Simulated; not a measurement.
# NEr, HSE06: a self-consistent calculation at fixed positions

Program: an electronic-structure code (development build), plane waves with its own PAW datasets. The cell is a known structure type with other elements put in, at an estimated volume. It was generated, and needn't be a real material.

## Input

Lengths are in Å, energies in eV and positions fractional. Keys for the starting density, mixing and convergence are left out.

```yaml
crystal:
  lattice:
    - [0.0, 2.537578, 2.537578]
    - [2.537578, 0.0, 2.537578]
    - [2.537578, 2.537578, 0.0]
  atoms:
    - { symbol: "N", position: [0.0, 0.0, 0.0] }
    - { symbol: Er, position: [0.5, 0.5, 0.5], spin: 3.0 }
kpoints:
  mp_grid: { grid: [6, 6, 6], shift: [0, 0, 0] }
magnetization:
  spin_polarized: true
scf:
  occupations: { method: fermi_dirac }
hamiltonian:
  pseudopotentials: { kind: paw }
  xc: hse06
basis:
  ecutwfc: 420
```

## Result

- Free energy: -12474.4340 eV per cell, -6237.2170 eV per atom (its zero depends on the PAW datasets)
- Energy extrapolated to zero smearing: -12474.4339 eV per cell
- Valence electrons: 27
- k-points at the start of the run: 16
- Spin: collinear
- Total spin moment of the cell: about 3.0 μB

Electrons near each atom are the smooth valence density's integral over a sphere (radii in Å: N 1.02, Er 1.40). The spheres may overlap, only waves up to 11 Å⁻¹ are summed, and the values aren't ionic charges. The spin moments are the program's own, from other spheres that don't overlap.

| Atom | Electrons | Spin moment, μB |
|---|---|---|
| N 1 | 4.76 | -0.03 |
| Er 2 | 19.74 | 3.00 |

Long-wave Fourier components of the smooth valence density, as its integral over the cell times exp(-iG·r), in electrons:

| h k l | d, Å | Re | Im |
|---|---|---|---|
| 0 0 1 | 2.930 | -10.7 | 0.00 |
| 0 1 0 | 2.930 | -10.7 | 0.00 |
| 1 0 0 | 2.930 | -10.7 | 0.00 |
| 1 1 1 | 2.930 | -10.7 | 0.00 |
| 0 1 1 | 2.538 | 15.7 | 0.00 |
| 1 0 1 | 2.538 | 15.7 | 0.00 |
| 1 1 0 | 2.538 | 15.7 | 0.00 |
| 0 1 -1 | 1.794 | 10.4 | 0.00 |
| 1 0 -1 | 1.794 | 10.4 | 0.00 |
| 1 1 2 | 1.794 | 10.4 | 0.00 |
| 1 2 1 | 1.794 | 10.4 | 0.00 |
| 1 -1 0 | 1.794 | 10.4 | 0.00 |
| 2 1 1 | 1.794 | 10.4 | 0.00 |
| 0 1 2 | 1.530 | -5.88 | 0.00 |

This state isn't known to be the ground state. A hybrid can settle in a wrong state on a partly filled d or f shell, so these values are doubtful.
